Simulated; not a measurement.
# Te4Au2Br2, PBE: a self-consistent calculation at fixed positions

Program: an electronic-structure code (development build), plane waves with its own PAW datasets. The cell is a known structure type with other elements put in, at an estimated volume. It was generated, and needn't be a real material.

## Input

Lengths are in Å, energies in eV and positions fractional. Keys for the starting density, mixing and convergence are left out.

```yaml
crystal:
  lattice:
    - [4.059706, 0.0, 0.0]
    - [2.029853, -5.992106, 0.0]
    - [0.0, 0.0, -8.859652]
  atoms:
    - { symbol: Te, position: [0.61077, 0.77846, 0.94839] }
    - { symbol: Te, position: [0.38923, 0.22154, 0.44839] }
    - { symbol: Te, position: [0.38923, 0.22154, 0.05161] }
    - { symbol: Te, position: [0.61077, 0.77846, 0.55161] }
    - { symbol: Au, position: [0.08659, 0.82682, 0.75] }
    - { symbol: Au, position: [0.91341, 0.17318, 0.25] }
    - { symbol: Br, position: [0.8391, 0.3218, 0.75] }
    - { symbol: Br, position: [0.1609, 0.6782, 0.25] }
kpoints:
  mp_grid: { grid: [5, 3, 2], shift: [0.0, 0.5, 0.5] }
magnetization:
  spin_polarized: false
scf:
  occupations: { method: fermi_dirac, width: 0.0176 }
  lower_state_search: "off"
hamiltonian:
  pseudopotentials: { kind: paw }
  xc: pbe
basis:
  ecutwfc: 420
```

## Result

- Free energy: -59786.2453 eV per cell, -7473.2807 eV per atom (its zero depends on the PAW datasets)
- Energy extrapolated to zero smearing: -59786.2453 eV per cell
- Valence electrons: 116
- k-points at the start of the run: 8
- Spin: not polarised

Electrons near each atom are the smooth valence density's integral over a sphere (radii in Å: Te 1.40, Au 1.40, Br 1.40). The spheres may overlap, only waves up to 11 Å⁻¹ are summed, and the values aren't ionic charges.

| Atom | Electrons |
|---|---|
| Te 1 | 14.03 |
| Te 2 | 14.03 |
| Te 3 | 14.03 |
| Te 4 | 14.03 |
| Au 5 | 17.91 |
| Au 6 | 17.91 |
| Br 7 | 6.03 |
| Br 8 | 6.03 |

Long-wave Fourier components of the smooth valence density, as the integral over the cell of the density times exp(-iG·r), in electrons:

| h k l | d, Å | Re | Im |
|---|---|---|---|
| 0 1 0 | 5.992 | 20.2 | 0.00 |
| 0 1 1 | 4.963 | -34.5 | 0.00 |
| 0 1 -1 | 4.963 | 34.5 | 0.00 |
| 0 0 2 | 4.430 | -0.96 | 0.00 |
| 1 0 0 | 3.845 | -6.09 | 0.00 |
| 1 1 0 | 3.845 | -6.09 | 0.00 |
| 0 1 2 | 3.562 | -3.02 | 0.00 |
| 0 1 -2 | 3.562 | -3.02 | 0.00 |
| 1 0 1 | 3.527 | -1.09 | 0.00 |
| 1 0 -1 | 3.527 | 1.09 | 0.00 |
| 1 1 1 | 3.527 | 1.09 | 0.00 |
| 1 1 -1 | 3.527 | -1.09 | 0.00 |
| 0 2 0 | 2.996 | -51.8 | 0.00 |
| 1 0 2 | 2.904 | -44.4 | 0.00 |

This state isn't known to be the ground state.
